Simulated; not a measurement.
# Br3ClZn8N4, r2SCAN: a self-consistent calculation at fixed positions

Program: an electronic-structure code (development build), plane waves with its own PAW datasets. The cell is a crystal's, with a point defect. It was generated, and needn't be a real material.

## Input

Lengths are in Å, energies in eV and positions fractional. Keys for the starting density, mixing and convergence are left out.

```yaml
crystal:
  lattice:
    - [6.113282, -0.027551, 0.008279]
    - [-0.033875, 7.475915, -0.004282]
    - [0.008108, -0.003411, 5.922602]
  atoms:
    - { symbol: Br, position: [0.426097, 0.375204, 0.39941] }
    - { symbol: Br, position: [0.578144, 0.628334, 0.888527] }
    - { symbol: Cl, position: [0.077357, 0.872382, 0.867] }
    - { symbol: Br, position: [0.912466, 0.121514, 0.386152] }
    - { symbol: Zn, position: [0.627752, 0.684149, 0.325614] }
    - { symbol: Zn, position: [0.37362, 0.306285, 0.851202] }
    - { symbol: Zn, position: [0.862899, 0.179623, 0.8382] }
    - { symbol: Zn, position: [0.124659, 0.823379, 0.349701] }
    - { symbol: Zn, position: [0.484771, 0.968458, 0.650165] }
    - { symbol: Zn, position: [0.512142, 0.027004, 0.176448] }
    - { symbol: Zn, position: [0.015365, 0.474436, 0.152348] }
    - { symbol: Zn, position: [0.989325, 0.525938, 0.65406] }
    - { symbol: "N", position: [0.415419, 0.862627, 0.352215] }
    - { symbol: "N", position: [0.56099, 0.135379, 0.857429] }
    - { symbol: "N", position: [0.062303, 0.366826, 0.887682] }
    - { symbol: "N", position: [0.927004, 0.618077, 0.392869] }
kpoints:
  mp_grid: { grid: [3, 3, 3], shift: [0.5, 0.0, 0.5] }
magnetization:
  spin_polarized: false
scf:
  occupations: { method: fermi_dirac }
  lower_state_search: "off"
hamiltonian:
  pseudopotentials: { kind: paw }
  xc: r2scan
total_charge: -1
basis:
  ecutwfc: 500
```

## Result

- Free energy: -37604.4358 eV per cell, -2350.2772 eV per atom (its zero depends on the PAW datasets)
- Energy extrapolated to zero smearing: -37604.4052 eV per cell
- Valence electrons: 145
- k-points at the start of the run: 14
- Spin: not polarised

Electrons near each atom are the smooth valence density's integral over a sphere (radii in Å: Br 1.40, Cl 1.28, Zn 1.40, N 1.02). The spheres may overlap, only waves up to 11 Å⁻¹ are summed, and the values aren't ionic charges.

| Atom | Electrons |
|---|---|
| Br 1 | 6.18 |
| Br 2 | 6.18 |
| Cl 3 | 6.24 |
| Br 4 | 6.19 |
| Zn 5 | 11.74 |
| Zn 6 | 12.02 |
| Zn 7 | 11.81 |
| Zn 8 | 11.83 |
| Zn 9 | 11.74 |
| Zn 10 | 11.89 |
| Zn 11 | 11.96 |
| Zn 12 | 12.04 |
| N 13 | 5.22 |
| N 14 | 5.18 |
| N 15 | 5.11 |
| N 16 | 5.12 |

Long-wave Fourier components of the smooth valence density, as its integral over the cell times exp(-iG·r), in electrons:

| h k l | d, Å | Re | Im |
|---|---|---|---|
| 0 1 0 | 7.476 | 1.07 | 0.14 |
| 1 0 0 | 6.113 | -0.23 | 0.09 |
| 0 0 1 | 5.923 | -1.05 | -0.27 |
| 1 -1 0 | 4.753 | -27.4 | -1.56 |
| 1 1 0 | 4.712 | -26.1 | -0.08 |
| 0 1 -1 | 4.645 | -26.5 | -22.2 |
| 0 1 1 | 4.640 | 23.3 | -21.7 |
| 1 0 1 | 4.259 | -0.20 | 1.90 |
| 1 0 -1 | 4.248 | -0.24 | -1.83 |
| 0 2 0 | 3.738 | 8.71 | 0.42 |
| 1 -1 1 | 3.712 | -2.33 | 7.25 |
| 1 -1 -1 | 3.702 | 6.52 | 7.88 |
| 1 1 1 | 3.690 | -8.62 | 7.22 |
| 1 1 -1 | 3.685 | 7.72 | 4.34 |

This state isn't known to be the ground state.
